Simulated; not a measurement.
# SnSe4Cu2Hg, r2SCAN0: a self-consistent calculation at fixed positions

Program: an electronic-structure code (development build), plane waves with its own PAW datasets. The cell is strained, with displaced atoms. It was generated, and needn't be a real material.

## Input

Lengths are in Å, energies in eV and positions fractional. Keys for the starting density, mixing and convergence are left out.

```yaml
crystal:
  lattice:
    - [0.05098, 5.767951, -0.039067]
    - [6.109801, 0.05098, 0.086379]
    - [2.995788, 2.947729, -5.655127]
  atoms:
    - { symbol: Sn, position: [0.458534, 0.560039, 0.013081] }
    - { symbol: Se, position: [0.342006, 0.41948, 0.737812] }
    - { symbol: Se, position: [0.634209, 0.164387, 0.29117] }
    - { symbol: Se, position: [0.873426, 0.881513, 0.730957] }
    - { symbol: Se, position: [0.115129, 0.616649, 0.275136] }
    - { symbol: Cu, position: [0.798432, 0.29209, 0.490728] }
    - { symbol: Cu, position: [0.253927, 0.748439, 0.510519] }
    - { symbol: Hg, position: [0.98285, 0.053594, 0.988995] }
kpoints:
  mp_grid: { grid: [2, 2, 2], shift: [0, 0, 0] }
magnetization:
  spin_polarized: false
scf:
  occupations: { method: fermi_dirac }
hamiltonian:
  pseudopotentials: { kind: paw }
  xc: r2scan0
basis:
  ecutwfc: 500
```

## Result

The hybrid ran on the mesh above. Its free energy and density were then corrected to a 4×4×3 mesh, by adding the change that an r2SCAN run showed between the two meshes.

- Free energy: -55032.5098 eV per cell, -6879.0637 eV per atom (its zero depends on the PAW datasets)
- Valence electrons: 136
- k-points at the start of the run: 8
- Spin: not polarised

Electrons near each atom are the smooth valence density's integral over a sphere (radii in Å: Sn 1.40, Se 1.40, Cu 1.40, Hg 1.40). The spheres may overlap, only waves up to 11 Å⁻¹ are summed, and the values aren't ionic charges.

| Atom | Electrons |
|---|---|
| Sn 1 | 12.36 |
| Se 2 | 15.20 |
| Se 3 | 15.05 |
| Se 4 | 15.13 |
| Se 5 | 15.48 |
| Cu 6 | 18.69 |
| Cu 7 | 18.64 |
| Hg 8 | 18.62 |

Long-wave Fourier components of the smooth valence density, as the integral over the cell of the density times exp(-iG·r), in electrons:

| h k l | d, Å | Re | Im |
|---|---|---|---|
| 0 0 1 | 5.677 | -14.8 | 0.86 |
| 0 1 0 | 5.445 | -4.43 | -0.85 |
| 0 1 1 | 5.314 | 3.21 | 2.49 |
| 1 0 1 | 5.171 | 5.81 | 0.68 |
| 1 0 0 | 5.113 | 13.9 | -2.35 |
| 1 1 1 | 4.230 | -7.60 | -3.78 |
| 1 -1 0 | 4.157 | -12.2 | 17.9 |
| 1 1 0 | 3.408 | 54.0 | 33.8 |
| 1 -1 1 | 3.403 | 44.5 | 55.0 |
| 1 1 2 | 3.376 | 43.5 | -55.2 |
| 1 -1 -1 | 3.307 | 60.2 | -34.4 |
| 0 1 -1 | 3.260 | 13.7 | -3.82 |
| 1 0 2 | 3.184 | 0.23 | 1.60 |
| 0 1 2 | 3.176 | 13.4 | 0.84 |

This state isn't known to be the ground state.
